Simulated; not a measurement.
# TiCa7F16, PBE +U: a self-consistent calculation at fixed positions

Program: an electronic-structure code (development build), plane waves with its own PAW datasets. The cell is a crystal's, with a point defect. It was generated, and needn't be a real material.

## Input

Lengths are in Å, energies in eV and positions fractional. Keys for the starting density, mixing and convergence are left out.

```yaml
crystal:
  lattice:
    - [0.0, 5.46683808, 5.46683808]
    - [5.46683808, 0.0, 5.46683808]
    - [5.46683808, 5.46683808, 0.0]
  atoms:
    - { symbol: Ti, position: [0.0, 0.0, 0.0], spin: 1.0 }
    - { symbol: Ca, position: [0.0, 0.0, 0.5] }
    - { symbol: Ca, position: [0.0, 0.5, 0.0] }
    - { symbol: Ca, position: [0.0, 0.5, 0.5] }
    - { symbol: Ca, position: [0.5, 0.0, 0.0] }
    - { symbol: Ca, position: [0.5, 0.0, 0.5] }
    - { symbol: Ca, position: [0.5, 0.5, 0.0] }
    - { symbol: Ca, position: [0.5, 0.5, 0.5] }
    - { symbol: F, position: [0.125, 0.125, 0.125] }
    - { symbol: F, position: [0.125, 0.125, 0.625] }
    - { symbol: F, position: [0.125, 0.625, 0.125] }
    - { symbol: F, position: [0.125, 0.625, 0.625] }
    - { symbol: F, position: [0.625, 0.125, 0.125] }
    - { symbol: F, position: [0.625, 0.125, 0.625] }
    - { symbol: F, position: [0.625, 0.625, 0.125] }
    - { symbol: F, position: [0.625, 0.625, 0.625] }
    - { symbol: F, position: [0.375, 0.375, 0.375] }
    - { symbol: F, position: [0.375, 0.375, 0.875] }
    - { symbol: F, position: [0.375, 0.875, 0.375] }
    - { symbol: F, position: [0.375, 0.875, 0.875] }
    - { symbol: F, position: [0.875, 0.375, 0.375] }
    - { symbol: F, position: [0.875, 0.375, 0.875] }
    - { symbol: F, position: [0.875, 0.875, 0.375] }
    - { symbol: F, position: [0.875, 0.875, 0.875] }
kpoints:
  mp_grid: { grid: [3, 3, 3], shift: [0.0, 0.0, 0.0] }
magnetization:
  spin_polarized: true
scf:
  occupations: { method: fermi_dirac, width: 0.0466 }
hamiltonian:
  pseudopotentials: { kind: paw }
  xc: pbe
  hubbard:
    projectors: all-electron-ortho-atomic
    sites: [{ species: Ti, l: d, u_eff: 4.48 }]
basis:
  ecutwfc: 420
total_charge: 1
```

## Result

- Free energy: -28202.4538 eV per cell, -1175.1022 eV per atom (its zero depends on the PAW datasets)
- Energy extrapolated to zero smearing: -28202.4538 eV per cell
- Valence electrons: 193
- k-points at the start of the run: 14 (the crystal's symmetry wasn't imposed)
- Spin: collinear
- Total spin moment of the cell: about 1.0 μB

Electrons near each atom are the smooth valence density's integral over a sphere (radii in Å: Ti 1.40, Ca 1.40, F 0.96). The spheres may overlap, only waves up to 11 Å⁻¹ are summed, and the values aren't ionic charges. The spin moments are the program's own, from other spheres that don't overlap.

| Atom | Electrons | Spin moment, μB |
|---|---|---|
| Ti 1 | 10.03 | 0.86 |
| Ca 2 | 8.49 | 0.00 |
| Ca 3 | 8.49 | 0.00 |
| Ca 4 | 8.49 | 0.00 |
| Ca 5 | 8.49 | 0.00 |
| Ca 6 | 8.49 | 0.00 |
| Ca 7 | 8.49 | 0.00 |
| Ca 8 | 8.49 | 0.00 |
| F 9 | 6.71 | -0.01 |
| F 10 | 6.71 | -0.01 |
| F 11 | 6.71 | -0.01 |
| F 12 | 6.73 | 0.00 |
| F 13 | 6.71 | -0.01 |
| F 14 | 6.73 | 0.00 |
| F 15 | 6.73 | 0.00 |
| F 16 | 6.73 | 0.00 |
| F 17 | 6.73 | 0.00 |
| F 18 | 6.73 | 0.00 |
| F 19 | 6.73 | 0.00 |
| F 20 | 6.71 | -0.01 |
| F 21 | 6.73 | 0.00 |
| F 22 | 6.71 | -0.01 |
| F 23 | 6.71 | -0.01 |
| F 24 | 6.71 | -0.01 |

Eigenvalues of the Hubbard occupation matrices (spin up; spin down):

- Ti 1 3d: 0.05 0.11 0.14 0.14 0.99; 0.03 0.04 0.10 0.12 0.12

Long-wave Fourier components of the smooth valence density, as its integral over the cell times exp(-iG·r), in electrons:

| h k l | d, Å | Re | Im |
|---|---|---|---|
| 0 0 1 | 6.313 | 1.56 | 0.00 |
| 0 1 0 | 6.313 | 1.56 | 0.00 |
| 1 0 0 | 6.313 | 1.56 | 0.00 |
| 1 1 1 | 6.313 | 1.56 | 0.00 |
| 0 1 1 | 5.467 | 1.69 | 0.00 |
| 1 0 1 | 5.467 | 1.64 | 0.00 |
| 1 1 0 | 5.467 | 1.64 | 0.00 |
| 0 1 -1 | 3.866 | 1.40 | 0.00 |
| 1 0 -1 | 3.866 | 1.48 | 0.00 |
| 1 1 2 | 3.866 | 1.48 | 0.00 |
| 1 -1 0 | 3.866 | 1.48 | 0.00 |
| 1 2 1 | 3.866 | 1.48 | 0.00 |
| 2 1 1 | 3.866 | 1.40 | 0.00 |
| 1 1 -1 | 3.297 | 1.47 | 0.00 |

This state isn't known to be the ground state.
